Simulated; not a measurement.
# CoMn, r2SCAN: a self-consistent calculation at fixed positions

Program: an electronic-structure code (development build), plane waves with its own PAW datasets. The cell is a known structure type with other elements put in, at an estimated volume. It was generated, and needn't be a real material.

## Input

Lengths are in Å, energies in eV and positions fractional. Keys for the starting density, mixing and convergence are left out.

```yaml
crystal:
  lattice:
    - [2.9251, 0.0, 0.0]
    - [0.0, 2.9251, 0.0]
    - [0.0, 0.0, 2.9251]
  atoms:
    - { symbol: Co, position: [0.5, 0.5, 0.5] }
    - { symbol: Mn, position: [0.0, 0.0, 0.0] }
kpoints:
  mp_grid: { grid: [6, 6, 6], shift: [0.5, 0.5, 0.5] }
magnetization:
  spin_polarized: false
scf:
  occupations: { method: fermi_dirac }
  lower_state_search: "off"
hamiltonian:
  pseudopotentials: { kind: paw }
  xc: r2scan
basis:
  ecutwfc: 500
```

## Result

- Free energy: -9033.5222 eV per cell, -4516.7611 eV per atom (its zero depends on the PAW datasets)
- Energy extrapolated to zero smearing: -9033.4149 eV per cell
- Valence electrons: 32
- k-points at the start of the run: 10
- Spin: not polarised

Electrons near each atom are the smooth valence density's integral over a sphere (radii in Å: Co 1.39, Mn 1.40). The spheres may overlap, only waves up to 11 Å⁻¹ are summed, and the values aren't ionic charges.

| Atom | Electrons |
|---|---|
| Co 1 | 16.83 |
| Mn 2 | 14.73 |

Long-wave Fourier components of the smooth valence density, as its integral over the cell times exp(-iG·r), in electrons:

| h k l | d, Å | Re | Im |
|---|---|---|---|
| 0 0 1 | 2.925 | -2.22 | 0.00 |
| 0 1 0 | 2.925 | -2.22 | 0.00 |
| 1 0 0 | 2.925 | -2.22 | 0.00 |
| 0 1 1 | 2.068 | 17.5 | 0.00 |
| 0 1 -1 | 2.068 | 17.5 | 0.00 |
| 1 0 1 | 2.068 | 17.5 | 0.00 |
| 1 0 -1 | 2.068 | 17.5 | 0.00 |
| 1 1 0 | 2.068 | 17.5 | 0.00 |
| 1 -1 0 | 2.068 | 17.5 | 0.00 |
| 1 1 1 | 1.689 | -1.96 | 0.00 |
| 1 1 -1 | 1.689 | -1.96 | 0.00 |
| 1 -1 1 | 1.689 | -1.96 | 0.00 |
| 1 -1 -1 | 1.689 | -1.96 | 0.00 |
| 0 0 2 | 1.462 | 11.8 | 0.00 |

This state isn't known to be the ground state.
